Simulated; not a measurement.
# Se4Cm2, PBE: a self-consistent calculation at fixed positions

Program: an electronic-structure code (development build), plane waves with its own PAW datasets. The cell matches entry 9008340 of the Crystallography Open Database, at 1.038 times its volume per atom.

## Input

Lengths are in Å, energies in eV and positions fractional. Keys for the starting density, mixing and convergence are left out.

```yaml
crystal:
  lattice:
    - [4.14705, 0.0, 0.0]
    - [0.0, 4.14705, 0.0]
    - [0.0, 0.0, 8.473306]
  atoms:
    - { symbol: Se, position: [0.0, 0.0, 0.0] }
    - { symbol: Se, position: [0.5, 0.5, 0.0] }
    - { symbol: Se, position: [0.5, 0.0, 0.63] }
    - { symbol: Se, position: [0.0, 0.5, 0.37] }
    - { symbol: Cm, position: [0.5, 0.0, 0.27] }
    - { symbol: Cm, position: [0.0, 0.5, 0.73] }
kpoints:
  mp_grid: { grid: [4, 4, 2], shift: [0.5, 0.5, 0.0] }
magnetization:
  spin_polarized: false
scf:
  occupations: { method: fermi_dirac }
  lower_state_search: "off"
hamiltonian:
  pseudopotentials: { kind: paw }
  xc: pbe
basis:
  ecutwfc: 420
```

## Result

- Free energy: -54264.2393 eV per cell, -9044.0399 eV per atom (its zero depends on the PAW datasets)
- Energy extrapolated to zero smearing: -54263.5715 eV per cell
- Valence electrons: 100
- k-points at the start of the run: 6
- Spin: not polarised

Electrons near each atom are the smooth valence density's integral over a sphere (radii in Å: Se 1.40, Cm 1.40). The spheres may overlap, only waves up to 11 Å⁻¹ are summed, and the values aren't ionic charges.

| Atom | Electrons |
|---|---|
| Se 1 | 14.90 |
| Se 2 | 14.90 |
| Se 3 | 15.01 |
| Se 4 | 15.01 |
| Cm 5 | 15.44 |
| Cm 6 | 15.44 |

Long-wave Fourier components of the smooth valence density, as its integral over the cell times exp(-iG·r), in electrons:

| h k l | d, Å | Re | Im |
|---|---|---|---|
| 0 0 1 | 8.473 | 5.38 | 0.00 |
| 0 0 2 | 4.237 | -0.35 | 0.00 |
| 0 1 1 | 3.725 | 0.00 | -5.05 |
| 0 1 -1 | 3.725 | 0.00 | 5.05 |
| 1 0 1 | 3.725 | 0.00 | 5.05 |
| 1 0 -1 | 3.725 | 0.00 | -5.05 |
| 0 1 2 | 2.964 | 0.00 | -16.9 |
| 0 1 -2 | 2.964 | 0.00 | 16.9 |
| 1 0 2 | 2.964 | 0.00 | 16.9 |
| 1 0 -2 | 2.964 | 0.00 | -16.9 |
| 1 1 0 | 2.932 | -18.8 | 0.00 |
| 1 -1 0 | 2.932 | -18.8 | 0.00 |
| 0 0 3 | 2.824 | 43.4 | 0.00 |
| 1 1 1 | 2.771 | 36.9 | 0.00 |

This state isn't known to be the ground state.
